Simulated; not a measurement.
# La2Se6Yb2, PBE: a self-consistent calculation at fixed positions

Program: an electronic-structure code (development build), plane waves with its own PAW datasets. The cell matches entry 1532898 of the Crystallography Open Database, at 1.037 times its volume per atom.

## Input

Lengths are in Å, energies in eV and positions fractional. Keys for the starting density, mixing and convergence are left out.

```yaml
crystal:
  lattice:
    - [2.05555488, 6.62680609, 0.0]
    - [2.05555488, -6.62680609, 0.0]
    - [0.0, 0.0, -10.05306829]
  atoms:
    - { symbol: La, position: [0.74759, 0.25241, 0.75] }
    - { symbol: La, position: [0.25241, 0.74759, 0.25] }
    - { symbol: Se, position: [0.0831, 0.9169, 0.75] }
    - { symbol: Se, position: [0.9169, 0.0831, 0.25] }
    - { symbol: Yb, position: [0.0, 0.0, 0.0] }
    - { symbol: Yb, position: [0.0, 0.0, 0.5] }
    - { symbol: Se, position: [0.35719, 0.64281, 0.9393] }
    - { symbol: Se, position: [0.64281, 0.35719, 0.4393] }
    - { symbol: Se, position: [0.64281, 0.35719, 0.0607] }
    - { symbol: Se, position: [0.35719, 0.64281, 0.5607] }
kpoints:
  mp_grid: { grid: [5, 5, 2], shift: [0.5, 0.5, 0.5] }
magnetization:
  spin_polarized: true
scf:
  occupations: { method: fermi_dirac }
hamiltonian:
  pseudopotentials: { kind: paw }
  xc: pbe
total_charge: -2
basis:
  ecutwfc: 420
```

## Result

- Free energy: -72902.6837 eV per cell, -7290.2684 eV per atom (its zero depends on the PAW datasets)
- Energy extrapolated to zero smearing: -72902.5959 eV per cell
- Valence electrons: 168
- k-points at the start of the run: 9
- Spin: collinear, with every site's spin moment under 0.01 μB

Electrons near each atom are the smooth valence density's integral over a sphere (radii in Å: La 1.40, Se 1.40, Yb 1.40). The spheres may overlap, only waves up to 11 Å⁻¹ are summed, and the values aren't ionic charges.

| Atom | Electrons |
|---|---|
| La 1 | 8.23 |
| La 2 | 8.23 |
| Se 3 | 15.24 |
| Se 4 | 15.24 |
| Yb 5 | 22.18 |
| Yb 6 | 22.18 |
| Se 7 | 15.15 |
| Se 8 | 15.15 |
| Se 9 | 15.15 |
| Se 10 | 15.15 |

Long-wave Fourier components of the smooth valence density, as its integral over the cell times exp(-iG·r), in electrons:

| h k l | d, Å | Re | Im |
|---|---|---|---|
| 1 -1 0 | 6.627 | 28.1 | 0.00 |
| 1 -1 1 | 5.533 | 4.45 | 0.00 |
| 1 -1 -1 | 5.533 | -4.45 | 0.00 |
| 0 0 2 | 5.027 | 38.7 | 0.00 |
| 1 -1 2 | 4.005 | 28.6 | 0.00 |
| 1 -1 -2 | 4.005 | 28.6 | 0.00 |
| 0 1 0 | 3.926 | 27.7 | 0.00 |
| 1 0 0 | 3.926 | 27.7 | 0.00 |
| 0 1 1 | 3.658 | -16.0 | 0.00 |
| 0 1 -1 | 3.658 | 16.0 | 0.00 |
| 1 0 1 | 3.658 | 16.0 | 0.00 |
| 1 0 -1 | 3.658 | -16.0 | 0.00 |
| 2 -2 0 | 3.313 | -9.38 | 0.00 |
| 2 -2 1 | 3.147 | 26.4 | 0.00 |

This state isn't known to be the ground state.
